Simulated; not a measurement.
# Ca3Ni4N4, r2SCAN: a self-consistent calculation at fixed positions

Program: an electronic-structure code (development build), plane waves with its own PAW datasets. The cell is a crystal's, with a point defect. It was generated, and needn't be a real material.

## Input

Lengths are in Å, energies in eV and positions fractional. Keys for the starting density, mixing and convergence are left out.

```yaml
crystal:
  lattice:
    - [6.904694, 0.179045, -0.24124]
    - [0.089523, 3.4877, -0.092901]
    - [-0.236113, -0.181853, 7.106792]
  atoms:
    - { symbol: Ca, position: [0.001556, 0.003896, 0.247105] }
    - { symbol: Ca, position: [0.999798, 0.004769, 0.752927] }
    - { symbol: Ca, position: [0.501135, 0.996744, 0.748823] }
    - { symbol: Ni, position: [0.252145, 0.492575, 0.995081] }
    - { symbol: Ni, position: [0.753177, 0.500728, 0.000805] }
    - { symbol: Ni, position: [0.251469, 0.502128, 0.499795] }
    - { symbol: Ni, position: [0.750524, 0.50948, 0.499367] }
    - { symbol: "N", position: [0.001345, 0.509673, 0.999155] }
    - { symbol: "N", position: [0.496841, 0.499696, 0.99664] }
    - { symbol: "N", position: [0.250352, 0.005439, 0.494015] }
    - { symbol: "N", position: [0.747592, 0.006386, 0.500163] }
kpoints:
  mp_grid: { grid: [3, 5, 3], shift: [0.0, 0.0, 0.5] }
magnetization:
  spin_polarized: false
scf:
  occupations: { method: gaussian, width: 0.2031 }
  lower_state_search: "off"
hamiltonian:
  pseudopotentials: { kind: paw }
  xc: r2scan
basis:
  ecutwfc: 500
```

## Result

- Free energy: -30389.8743 eV per cell, -2762.7158 eV per atom (its zero depends on the PAW datasets)
- Energy extrapolated to zero smearing: -30389.8249 eV per cell
- Valence electrons: 122
- k-points at the start of the run: 23
- Spin: not polarised

Electrons near each atom are the smooth valence density's integral over a sphere (radii in Å: Ca 1.40, Ni 1.38, N 1.02). The spheres may overlap, only waves up to 11 Å⁻¹ are summed, and the values aren't ionic charges.

| Atom | Electrons |
|---|---|
| Ca 1 | 8.56 |
| Ca 2 | 8.58 |
| Ca 3 | 8.56 |
| Ni 4 | 18.68 |
| Ni 5 | 18.55 |
| Ni 6 | 18.51 |
| Ni 7 | 18.49 |
| N 8 | 5.14 |
| N 9 | 4.97 |
| N 10 | 5.02 |
| N 11 | 5.00 |

Long-wave Fourier components of the smooth valence density, as its integral over the cell times exp(-iG·r), in electrons:

| h k l | d, Å | Re | Im |
|---|---|---|---|
| 0 0 1 | 7.088 | 0.24 | 8.96 |
| 1 0 0 | 6.887 | 8.50 | -0.14 |
| 1 0 -1 | 5.111 | 0.30 | 7.62 |
| 1 0 1 | 4.784 | 0.92 | -7.62 |
| 0 0 2 | 3.544 | 54.5 | 1.31 |
| 0 1 0 | 3.481 | -38.8 | 0.16 |
| 2 0 0 | 3.443 | -38.8 | 1.14 |
| 1 0 -2 | 3.239 | -7.08 | 0.02 |
| 0 1 -1 | 3.188 | -14.0 | -6.42 |
| 2 0 -1 | 3.181 | 14.5 | -4.92 |
| 1 1 0 | 3.170 | 4.36 | -0.11 |
| 1 0 2 | 3.070 | -4.34 | -0.13 |
| 0 1 1 | 3.065 | -13.7 | 3.94 |
| 1 -1 0 | 3.047 | 6.81 | 0.28 |

This state isn't known to be the ground state.
